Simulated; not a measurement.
# Te4Sb2Ag2, a composed functional: a self-consistent calculation at fixed positions

Program: an electronic-structure code (development build), plane waves with its own PAW datasets. The cell is strained, with displaced atoms. It was generated, and needn't be a real material.

## Input

Lengths are in Å, energies in eV and positions fractional. Keys for the starting density, mixing and convergence are left out.

```yaml
crystal:
  lattice:
    - [4.365457, -0.044044, -6.070413]
    - [0.001012, 4.357093, 0.031859]
    - [4.397903, 0.046068, 6.093356]
  atoms:
    - { symbol: Te, position: [0.001412, 0.996377, 0.007396] }
    - { symbol: Te, position: [0.503202, 0.996588, 0.498767] }
    - { symbol: Te, position: [0.998262, 0.504144, 0.496102] }
    - { symbol: Te, position: [0.49845, 0.502308, 0.002717] }
    - { symbol: Sb, position: [0.245756, 0.008641, 0.751024] }
    - { symbol: Sb, position: [0.754881, 0.991109, 0.255856] }
    - { symbol: Ag, position: [0.247023, 0.500065, 0.251027] }
    - { symbol: Ag, position: [0.753657, 0.490453, 0.754478] }
kpoints:
  mp_grid: { grid: [3, 4, 3], shift: [0.0, 0.0, 0.0] }
magnetization:
  spin_polarized: false
scf:
  occupations: { method: fermi_dirac }
  lower_state_search: "off"
hamiltonian:
  pseudopotentials: { kind: paw }
  xc: { exchange: { rpw86: 0.13, pbe: 0.87 }, correlation: pbe }
basis:
  ecutwfc: 420
```

## Result

- Free energy: -56122.0196 eV per cell, -7015.2524 eV per atom (its zero depends on the PAW datasets)
- Energy extrapolated to zero smearing: -56121.9225 eV per cell
- Valence electrons: 132
- k-points at the start of the run: 19
- Spin: not polarised

Electrons near each atom are the smooth valence density's integral over a sphere (radii in Å: Te 1.40, Sb 1.40, Ag 1.40). The spheres may overlap, only waves up to 11 Å⁻¹ are summed, and the values aren't ionic charges.

| Atom | Electrons |
|---|---|
| Te 1 | 14.03 |
| Te 2 | 14.02 |
| Te 3 | 14.05 |
| Te 4 | 14.03 |
| Sb 5 | 12.93 |
| Sb 6 | 12.96 |
| Ag 7 | 17.89 |
| Ag 8 | 17.87 |

Long-wave Fourier components of the smooth valence density, as the integral over the cell of the density times exp(-iG·r), in electrons:

| h k l | d, Å | Re | Im |
|---|---|---|---|
| 0 0 1 | 7.128 | -0.03 | -1.36 |
| 1 0 0 | 7.092 | 1.48 | 0.17 |
| 1 0 -1 | 6.081 | 8.53 | -0.03 |
| 1 0 1 | 4.382 | -8.39 | -1.09 |
| 0 1 0 | 4.357 | -8.35 | 0.12 |
| 0 1 1 | 3.732 | 1.38 | -0.27 |
| 1 -1 0 | 3.726 | 0.25 | 0.02 |
| 0 1 -1 | 3.703 | -2.64 | -0.06 |
| 1 1 0 | 3.699 | -0.27 | 0.26 |
| 1 0 -2 | 3.687 | 0.03 | 0.41 |
| 2 0 -1 | 3.672 | 0.03 | 1.26 |
| 1 -1 -1 | 3.567 | -5.23 | 0.24 |
| 0 0 2 | 3.564 | -5.32 | 1.17 |
| 2 0 0 | 3.546 | -5.27 | 0.02 |

This state isn't known to be the ground state.
